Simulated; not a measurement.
# Bi2Pt2, r2SCAN: a self-consistent calculation at fixed positions

Program: an electronic-structure code (development build), plane waves with its own PAW datasets. The cell is a known structure type with other elements put in, then strained and with its atoms displaced. It was generated, and needn't be a real material.

## Input

Lengths are in Å, energies in eV and positions fractional. Keys for the starting density, mixing and convergence are left out.

```yaml
crystal:
  lattice:
    - [4.395486, -0.05812, -0.007004]
    - [-2.248076, 3.765173, 0.023745]
    - [-0.008993, 0.030015, 5.66224]
  atoms:
    - { symbol: Bi, position: [0.004254, 0.113206, 0.024066] }
    - { symbol: Bi, position: [0.020556, 0.026762, 0.492609] }
    - { symbol: Pt, position: [0.303656, 0.628689, 0.252286] }
    - { symbol: Pt, position: [0.724562, 0.352176, 0.709891] }
kpoints:
  mp_grid: { grid: [5, 5, 3], shift: [0.0, 0.5, 0.0] }
magnetization:
  spin_polarized: false
scf:
  occupations: { method: fermi_dirac, width: 0.1483 }
  lower_state_search: "off"
hamiltonian:
  pseudopotentials: { kind: paw }
  xc: r2scan
basis:
  ecutwfc: 500
```

## Result

- Free energy: -49892.7978 eV per cell, -12473.1994 eV per atom (its zero depends on the PAW datasets)
- Energy extrapolated to zero smearing: -49892.7173 eV per cell
- Valence electrons: 66
- k-points at the start of the run: 38
- Spin: not polarised

Electrons near each atom are the smooth valence density's integral over a sphere (radii in Å: Bi 1.40, Pt 1.40). The spheres may overlap, only waves up to 11 Å⁻¹ are summed, and the values aren't ionic charges.

| Atom | Electrons |
|---|---|
| Bi 1 | 13.19 |
| Bi 2 | 13.06 |
| Pt 3 | 17.26 |
| Pt 4 | 17.02 |

Long-wave Fourier components of the smooth valence density, as its integral over the cell times exp(-iG·r), in electrons:

| h k l | d, Å | Re | Im |
|---|---|---|---|
| 0 0 1 | 5.662 | -4.18 | -2.87 |
| 1 -1 0 | 3.833 | 2.26 | 8.83 |
| 1 0 0 | 3.744 | 12.9 | -0.93 |
| 0 1 0 | 3.735 | 0.04 | -8.88 |
| 1 -1 -1 | 3.186 | -18.9 | 10.8 |
| 1 -1 1 | 3.162 | 19.1 | 2.79 |
| 0 1 1 | 3.133 | 15.9 | -1.66 |
| 1 0 1 | 3.127 | -21.1 | -1.45 |
| 1 0 -1 | 3.119 | 22.0 | -2.18 |
| 0 1 -1 | 3.103 | -16.1 | -1.79 |
| 0 0 2 | 2.831 | -4.98 | -6.24 |
| 1 -1 -2 | 2.286 | 19.9 | -0.42 |
| 1 -1 2 | 2.268 | 15.9 | 3.19 |
| 0 1 2 | 2.268 | 14.7 | -3.00 |

This state isn't known to be the ground state.
